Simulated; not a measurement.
# PdMn3N, r2SCANh: a self-consistent calculation at fixed positions

Program: an electronic-structure code (development build), plane waves with its own PAW datasets. The cell is strained, with displaced atoms. It was generated, and needn't be a real material.

## Input

Lengths are in Å, energies in eV and positions fractional. Keys for the starting density, mixing and convergence are left out.

```yaml
crystal:
  lattice:
    - [4.055509, 0.041352, -0.078941]
    - [0.041352, 4.042018, -0.033435]
    - [-0.078941, -0.033435, 4.128347]
  atoms:
    - { symbol: Pd, position: [0.999413, 0.980086, 0.011222], spin: 1.0 }
    - { symbol: Mn, position: [0.997311, 0.519539, 0.506218], spin: 4.5 }
    - { symbol: Mn, position: [0.474562, 0.009423, 0.490111], spin: 4.5 }
    - { symbol: Mn, position: [0.496052, 0.501738, 0.010595], spin: 4.5 }
    - { symbol: "N", position: [0.501761, 0.534341, 0.515718] }
kpoints:
  mp_grid: { grid: [3, 3, 3], shift: [0, 0, 0] }
magnetization:
  spin_polarized: true
scf:
  occupations: { method: fermi_dirac }
hamiltonian:
  pseudopotentials: { kind: paw }
  xc: r2scanh
basis:
  ecutwfc: 500
```

## Result

The hybrid ran on the mesh above. Its free energy and density were then corrected to a 5×5×4 mesh, by adding the change that an r2SCAN run showed between the two meshes.

- Free energy: -19082.7241 eV per cell, -3816.5448 eV per atom (its zero depends on the PAW datasets)
- Valence electrons: 68
- k-points at the start of the run: 14
- Spin: collinear
- Total spin moment of the cell: about 3.9 μB

Electrons near each atom are the smooth valence density's integral over a sphere (radii in Å: Pd 1.40, Mn 1.40, N 1.02). The spheres may overlap, only waves up to 11 Å⁻¹ are summed, and the values aren't ionic charges. The spin moments are the program's own, from other spheres that don't overlap.

| Atom | Electrons | Spin moment, μB |
|---|---|---|
| Pd 1 | 17.37 | 0.07 |
| Mn 2 | 14.46 | 3.57 |
| Mn 3 | 14.50 | -3.47 |
| Mn 4 | 14.37 | 3.65 |
| N 5 | 5.10 | -0.05 |

Long-wave Fourier components of the smooth valence density, as its integral over the cell times exp(-iG·r), in electrons:

| h k l | d, Å | Re | Im |
|---|---|---|---|
| 0 0 1 | 4.126 | -1.91 | -1.70 |
| 1 0 0 | 4.053 | -1.73 | -1.92 |
| 0 1 0 | 4.041 | -1.87 | 3.54 |
| 1 0 -1 | 2.948 | 4.64 | 0.64 |
| 0 1 -1 | 2.910 | 4.40 | 1.65 |
| 1 1 0 | 2.890 | 4.47 | 0.88 |
| 0 1 1 | 2.864 | 4.21 | -1.30 |
| 1 0 1 | 2.837 | 4.17 | 1.70 |
| 1 -1 0 | 2.833 | 4.59 | -3.90 |
| 1 1 -1 | 2.412 | 33.1 | 2.69 |
| 1 -1 -1 | 2.353 | 32.4 | 2.52 |
| 1 1 1 | 2.325 | 32.1 | 1.07 |
| 1 -1 1 | 2.319 | 31.6 | 0.97 |
| 0 0 2 | 2.063 | 33.0 | -2.21 |

This state isn't known to be the ground state.
